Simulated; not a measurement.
# Sn2PrNi2, PBE: a self-consistent calculation at fixed positions

Program: an electronic-structure code (development build), plane waves with its own PAW datasets. The cell matches entry 1539406 of the Crystallography Open Database, at 1.027 times its volume per atom.

## Input

Lengths are in Å, energies in eV and positions fractional. Keys for the starting density, mixing and convergence are left out.

```yaml
crystal:
  lattice:
    - [0.0, 4.467966, 0.0]
    - [4.467966, 0.0, 0.0]
    - [2.233983, 2.233983, -5.109562]
  atoms:
    - { symbol: Sn, position: [0.375, 0.375, 0.25] }
    - { symbol: Sn, position: [0.625, 0.625, 0.75] }
    - { symbol: Pr, position: [0.0, 0.0, 0.0] }
    - { symbol: Ni, position: [0.75, 0.25, 0.5] }
    - { symbol: Ni, position: [0.25, 0.75, 0.5] }
kpoints:
  mp_grid: { grid: [5, 5, 4], shift: [0.5, 0.5, 0.5] }
magnetization:
  spin_polarized: false
scf:
  occupations: { method: fermi_dirac }
  lower_state_search: "off"
hamiltonian:
  pseudopotentials: { kind: paw }
  xc: pbe
basis:
  ecutwfc: 420
```

## Result

- Free energy: -30663.8298 eV per cell, -6132.7660 eV per atom (its zero depends on the PAW datasets)
- Energy extrapolated to zero smearing: -30663.5611 eV per cell
- Valence electrons: 77
- k-points at the start of the run: 30
- Spin: not polarised

Electrons near each atom are the smooth valence density's integral over a sphere (radii in Å: Sn 1.40, Pr 1.40, Ni 1.38). The spheres may overlap, only waves up to 11 Å⁻¹ are summed, and the values aren't ionic charges.

| Atom | Electrons |
|---|---|
| Sn 1 | 12.57 |
| Sn 2 | 12.57 |
| Pr 3 | 10.31 |
| Ni 4 | 17.61 |
| Ni 5 | 17.61 |

Long-wave Fourier components of the smooth valence density, as its integral over the cell times exp(-iG·r), in electrons:

| h k l | d, Å | Re | Im |
|---|---|---|---|
| 0 0 1 | 5.110 | -23.1 | 0.00 |
| 0 1 0 | 4.094 | -6.48 | 0.00 |
| 0 1 1 | 4.094 | -6.49 | 0.00 |
| 1 0 0 | 4.094 | -6.48 | 0.00 |
| 1 0 1 | 4.094 | -6.49 | 0.00 |
| 1 1 1 | 3.159 | -5.00 | 0.00 |
| 1 -1 0 | 3.159 | -5.00 | 0.00 |
| 0 1 2 | 2.709 | 15.2 | 0.00 |
| 0 1 -1 | 2.709 | 15.2 | 0.00 |
| 1 0 2 | 2.709 | 15.2 | 0.00 |
| 1 0 -1 | 2.709 | 15.2 | 0.00 |
| 1 1 0 | 2.687 | 30.4 | 0.00 |
| 1 1 2 | 2.687 | 30.4 | 0.00 |
| 1 -1 1 | 2.687 | 30.4 | 0.00 |

This state isn't known to be the ground state.
